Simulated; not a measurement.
# YGe2Pd2, PBE: a self-consistent calculation at fixed positions

Program: an electronic-structure code (development build), plane waves with its own PAW datasets. The cell is a known structure type with other elements put in, then strained and with its atoms displaced. It was generated, and needn't be a real material.

## Input

Lengths are in Å, energies in eV and positions fractional. Keys for the starting density, mixing and convergence are left out.

```yaml
crystal:
  lattice:
    - [0.010781, 4.235702, 0.031596]
    - [4.259722, 0.010781, -0.014949]
    - [2.153846, 2.083941, -5.255926]
  atoms:
    - { symbol: "Y", position: [0.995211, 0.000759, 0.004455] }
    - { symbol: Ge, position: [0.366796, 0.357495, 0.251612] }
    - { symbol: Ge, position: [0.620333, 0.642626, 0.73193] }
    - { symbol: Pd, position: [0.734927, 0.260693, 0.49291] }
    - { symbol: Pd, position: [0.246165, 0.756346, 0.497898] }
kpoints:
  mp_grid: { grid: [5, 5, 4], shift: [0.5, 0.5, 0.5] }
magnetization:
  spin_polarized: false
scf:
  occupations: { method: fermi_dirac }
  lower_state_search: "off"
hamiltonian:
  pseudopotentials: { kind: paw }
  xc: pbe
basis:
  ecutwfc: 420
```

## Result

- Free energy: -26388.0953 eV per cell, -5277.6191 eV per atom (its zero depends on the PAW datasets)
- Energy extrapolated to zero smearing: -26388.0462 eV per cell
- Valence electrons: 75
- k-points at the start of the run: 50
- Spin: not polarised

Electrons near each atom are the smooth valence density's integral over a sphere (radii in Å: Y 1.40, Ge 1.40, Pd 1.40). The spheres may overlap, only waves up to 11 Å⁻¹ are summed, and the values aren't ionic charges.

| Atom | Electrons |
|---|---|
| Y 1 | 8.69 |
| Ge 2 | 13.22 |
| Ge 3 | 13.23 |
| Pd 4 | 17.50 |
| Pd 5 | 17.51 |

Long-wave Fourier components of the smooth valence density, as its integral over the cell times exp(-iG·r), in electrons:

| h k l | d, Å | Re | Im |
|---|---|---|---|
| 0 0 1 | 5.264 | -24.2 | -1.21 |
| 0 1 1 | 3.958 | -9.65 | -1.06 |
| 1 0 0 | 3.950 | -9.66 | -0.49 |
| 0 1 0 | 3.939 | -7.42 | -0.01 |
| 1 0 1 | 3.909 | -6.57 | -1.23 |
| 1 1 1 | 3.011 | 1.04 | 0.95 |
| 1 -1 0 | 2.996 | 1.19 | -1.67 |
| 1 0 -1 | 2.722 | 18.8 | 0.13 |
| 0 1 2 | 2.718 | 17.9 | 1.06 |
| 0 1 -1 | 2.699 | 20.0 | -0.71 |
| 1 0 2 | 2.683 | 17.1 | 1.73 |
| 0 0 2 | 2.632 | 7.39 | -0.90 |
| 1 -1 -1 | 2.621 | 25.6 | 2.01 |
| 1 1 0 | 2.620 | 22.8 | 0.14 |

This state isn't known to be the ground state.
